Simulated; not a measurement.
# Se2V6O12, PBE +U: a self-consistent calculation at fixed positions

Program: an electronic-structure code (development build), plane waves with its own PAW datasets. The cell is a known structure type with other elements put in, at an estimated volume. It was generated, and needn't be a real material.

## Input

Lengths are in Å, energies in eV and positions fractional. Keys for the starting density, mixing and convergence are left out.

```yaml
crystal:
  lattice:
    - [0.0, 8.85150598, 0.0]
    - [5.11042417, 0.0, 0.0]
    - [-2.55521208, 1.475248, 4.5905486]
  atoms:
    - { symbol: Se, position: [0.145765, 0.562705, 0.12551] }
    - { symbol: Se, position: [0.645765, 0.062705, 0.12551] }
    - { symbol: V, position: [0.246725, 0.259825, 0.51975] }
    - { symbol: V, position: [0.746725, 0.759825, 0.51975] }
    - { symbol: V, position: [0.3928, 0.8216, 0.6432] }
    - { symbol: V, position: [0.8928, 0.3216, 0.6432] }
    - { symbol: V, position: [0.49364, 0.51908, 0.03806] }
    - { symbol: V, position: [0.99364, 0.01908, 0.03806] }
    - { symbol: O, position: [0.1927, 0.7216, 0.8535] }
    - { symbol: O, position: [0.6927, 0.2216, 0.8535] }
    - { symbol: O, position: [0.3377, 0.2769, 0.8535] }
    - { symbol: O, position: [0.8377, 0.7769, 0.8535] }
    - { symbol: O, position: [0.04285, 0.28175, 0.8535] }
    - { symbol: O, position: [0.54285, 0.78175, 0.8535] }
    - { symbol: O, position: [0.0947, 0.3436, 0.3359] }
    - { symbol: O, position: [0.5947, 0.8436, 0.3359] }
    - { symbol: O, position: [0.4565, 0.3541, 0.3359] }
    - { symbol: O, position: [0.9565, 0.8541, 0.3359] }
    - { symbol: O, position: [0.28085, 0.80615, 0.3359] }
    - { symbol: O, position: [0.78085, 0.30615, 0.3359] }
kpoints:
  mp_grid: { grid: [2, 4, 4], shift: [0.5, 0.0, 0.0] }
magnetization:
  spin_polarized: true
scf:
  occupations: { method: fermi_dirac }
hamiltonian:
  pseudopotentials: { kind: paw }
  xc: pbe
  hubbard:
    projectors: all-electron-ortho-atomic
    sites: [{ species: V, l: d, u_eff: 5.09 }]
basis:
  ecutwfc: 420
```

## Result

- Free energy: -35205.0679 eV per cell, -1760.2534 eV per atom (its zero depends on the PAW datasets)
- Energy extrapolated to zero smearing: -35204.9874 eV per cell
- Valence electrons: 182
- k-points at the start of the run: 16
- Spin: collinear
- Total spin moment of the cell: about 3.2 μB

Electrons near each atom are the smooth valence density's integral over a sphere (radii in Å: Se 1.40, V 1.40, O 0.95). The spheres may overlap, only waves up to 11 Å⁻¹ are summed, and the values aren't ionic charges. The spin moments are the program's own, from other spheres that don't overlap.

| Atom | Electrons | Spin moment, μB |
|---|---|---|
| Se 1 | 16.04 | -0.04 |
| Se 2 | 16.04 | -0.04 |
| V 3 | 12.52 | 2.05 |
| V 4 | 12.52 | 2.05 |
| V 5 | 12.52 | -2.09 |
| V 6 | 12.52 | -2.09 |
| V 7 | 12.52 | 1.56 |
| V 8 | 12.52 | 1.56 |
| O 9 | 5.79 | -0.04 |
| O 10 | 5.79 | -0.04 |
| O 11 | 5.79 | -0.04 |
| O 12 | 5.79 | -0.04 |
| O 13 | 5.79 | -0.04 |
| O 14 | 5.79 | -0.04 |
| O 15 | 5.77 | -0.06 |
| O 16 | 5.77 | -0.06 |
| O 17 | 5.77 | -0.06 |
| O 18 | 5.77 | -0.06 |
| O 19 | 5.77 | -0.06 |
| O 20 | 5.77 | -0.06 |

Long-wave Fourier components of the smooth valence density, as its integral over the cell times exp(-iG·r), in electrons:

| h k l | d, Å | Re | Im |
|---|---|---|---|
| 0 0 1 | 4.590 | 7.66 | -6.39 |
| 1 1 0 | 4.213 | -2.84 | 7.06 |
| 1 -1 1 | 4.213 | -2.82 | 7.09 |
| 2 0 0 | 4.213 | -2.83 | -7.06 |
| 1 -1 0 | 3.723 | -2.03 | 31.5 |
| 1 1 -1 | 3.723 | -2.04 | 31.4 |
| 2 0 1 | 3.723 | -2.03 | -31.4 |
| 2 0 -1 | 2.717 | 44.9 | -18.7 |
| 1 1 1 | 2.717 | 44.9 | 18.7 |
| 1 -1 2 | 2.717 | 44.9 | 18.7 |
| 0 2 -1 | 2.555 | 40.4 | -0.42 |
| 3 1 0 | 2.555 | 40.4 | 0.43 |
| 3 -1 1 | 2.555 | 40.4 | -0.45 |
| 1 -1 -1 | 2.338 | -3.94 | 3.59 |

This state isn't known to be the ground state.
